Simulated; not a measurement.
# Er2Ho2Tb2, PBE: a self-consistent calculation at fixed positions

Program: an electronic-structure code (development build), plane waves with its own PAW datasets. The cell is disordered. It was generated, and needn't be a real material.

## Input

Lengths are in Å, energies in eV and positions fractional. Keys for the starting density, mixing and convergence are left out.

```yaml
crystal:
  lattice:
    - [5.476447, 0.321849, -4.012043]
    - [0.209489, 4.932672, -0.678663]
    - [1.711352, -0.466983, 5.137823]
  atoms:
    - { symbol: Er, position: [0.756617, 0.6389, 0.317028] }
    - { symbol: Er, position: [0.383707, 0.856391, 0.505793] }
    - { symbol: Ho, position: [0.41226, 0.4256, 0.841755] }
    - { symbol: Ho, position: [0.990611, 0.183265, 0.61056] }
    - { symbol: Tb, position: [0.17312, 0.335605, 0.211769] }
    - { symbol: Tb, position: [0.907017, 0.794212, 0.911508] }
kpoints:
  mp_grid: { grid: [3, 4, 4], shift: [0.5, 0.0, 0.5] }
magnetization:
  spin_polarized: false
scf:
  occupations: { method: fermi_dirac }
  lower_state_search: "off"
hamiltonian:
  pseudopotentials: { kind: paw }
  xc: pbe
basis:
  ecutwfc: 420
```

## Result

- Free energy: -66680.4794 eV per cell, -11113.4132 eV per atom (its zero depends on the PAW datasets)
- Energy extrapolated to zero smearing: -66678.7584 eV per cell
- Valence electrons: 124
- k-points at the start of the run: 24
- Spin: not polarised

Electrons near each atom are the smooth valence density's integral over a sphere (radii in Å: Er 1.40, Ho 1.40, Tb 1.40). The spheres may overlap, only waves up to 11 Å⁻¹ are summed, and the values aren't ionic charges.

| Atom | Electrons |
|---|---|
| Er 1 | 20.25 |
| Er 2 | 20.21 |
| Ho 3 | 19.11 |
| Ho 4 | 19.23 |
| Tb 5 | 17.16 |
| Tb 6 | 17.06 |

Long-wave Fourier components of the smooth valence density, as its integral over the cell times exp(-iG·r), in electrons:

| h k l | d, Å | Re | Im |
|---|---|---|---|
| 1 0 0 | 6.428 | 10.6 | -7.78 |
| 0 0 1 | 5.103 | -13.2 | 2.81 |
| 0 1 0 | 4.854 | -12.5 | 6.33 |
| 1 0 -1 | 4.704 | -1.97 | 5.53 |
| 1 1 0 | 4.089 | -15.0 | -13.9 |
| 1 1 -1 | 3.840 | 13.6 | 15.3 |
| 0 1 -1 | 3.839 | -24.8 | -14.0 |
| 1 -1 0 | 3.690 | 33.8 | 10.1 |
| 1 0 1 | 3.536 | 9.82 | 0.28 |
| 0 1 1 | 3.265 | -8.01 | 7.59 |
| 2 0 0 | 3.214 | 4.87 | 31.7 |
| 2 0 -1 | 3.156 | 26.0 | -39.7 |
| 1 -1 -1 | 3.051 | 27.2 | -14.7 |
| 2 1 -1 | 2.934 | -20.7 | 8.45 |

This state isn't known to be the ground state.
